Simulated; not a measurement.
# Na6O5Pb, PBE with spin-orbit coupling: a self-consistent calculation at fixed positions

Program: an electronic-structure code (development build), plane waves with its own PAW datasets. The cell is strained, with displaced atoms. It was generated, and needn't be a real material.

## Input

Lengths are in Å, energies in eV and positions fractional. Keys for the starting density, mixing and convergence are left out.

```yaml
crystal:
  lattice:
    - [0.001138, -0.010492, 5.451074]
    - [3.788375, -3.785835, 2.733619]
    - [3.799299, 3.797897, -2.732037]
  atoms:
    - { symbol: Na, position: [0.283754, 0.00433, 0.581547] }
    - { symbol: Na, position: [0.275513, 0.41977, 0.995065] }
    - { symbol: Na, position: [0.697971, 0.000934, 0.414071] }
    - { symbol: Na, position: [0.683889, 0.585161, 0.990639] }
    - { symbol: O, position: [0.987147, 0.281403, 0.269466] }
    - { symbol: O, position: [0.270269, 0.734623, 0.272043] }
    - { symbol: O, position: [0.00845, 0.723468, 0.733307] }
    - { symbol: O, position: [0.737308, 0.27073, 0.72804] }
    - { symbol: O, position: [0.444798, 0.012045, 0.001354] }
    - { symbol: Na, position: [0.756199, 0.496815, 0.506827] }
    - { symbol: Na, position: [0.244415, 0.501632, 0.495666] }
    - { symbol: Pb, position: [0.061588, 0.998992, 0.998092] }
kpoints:
  mp_grid: { grid: [4, 4, 4], shift: [0.5, 0.0, 0.0] }
magnetization:
  noncollinear: true
  spin_orbit: true
scf:
  occupations: { method: fermi_dirac }
hamiltonian:
  pseudopotentials: { kind: paw_fr }
  xc: pbe
basis:
  ecutwfc: 420
```

## Result

- Free energy: -23702.1804 eV per cell, -1975.1817 eV per atom (its zero depends on the PAW datasets)
- Energy extrapolated to zero smearing: -23702.1804 eV per cell
- Valence electrons: 98
- k-points at the start of the run: 32
- Spin: spinor wavefunctions, with every site's spin moment under 0.01 μB

Electrons near each atom are the smooth valence density's integral over a sphere (radii in Å: Na 1.40, O 0.95, Pb 1.40). The spheres may overlap, only waves up to 11 Å⁻¹ are summed, and the values aren't ionic charges.

| Atom | Electrons |
|---|---|
| Na 1 | 8.55 |
| Na 2 | 8.61 |
| Na 3 | 8.54 |
| Na 4 | 8.55 |
| O 5 | 5.66 |
| O 6 | 5.67 |
| O 7 | 5.69 |
| O 8 | 5.68 |
| O 9 | 5.65 |
| Na 10 | 8.75 |
| Na 11 | 8.70 |
| Pb 12 | 12.46 |

Long-wave Fourier components of the smooth valence density, as the integral over the cell of the density times exp(-iG·r), in electrons:

| h k l | d, Å | Re | Im |
|---|---|---|---|
| 0 0 1 | 5.369 | 0.15 | 0.72 |
| 0 1 0 | 5.352 | -0.42 | -0.46 |
| 1 1 -1 | 4.432 | 5.77 | -5.54 |
| 1 1 0 | 4.428 | 5.72 | -6.20 |
| 1 0 -1 | 4.426 | 5.09 | -6.60 |
| 1 0 0 | 4.416 | 6.19 | -6.22 |
| 0 1 1 | 3.794 | 4.08 | -0.59 |
| 0 1 -1 | 3.787 | 4.01 | 1.02 |
| 1 1 -2 | 2.884 | -0.97 | -3.70 |
| 1 0 -2 | 2.884 | -2.38 | -4.54 |
| 1 1 1 | 2.881 | -0.21 | -3.52 |
| 1 2 0 | 2.880 | -2.24 | -2.51 |
| 1 2 -1 | 2.880 | -1.73 | -2.63 |
| 1 0 1 | 2.876 | -2.20 | -3.88 |

This state isn't known to be the ground state.
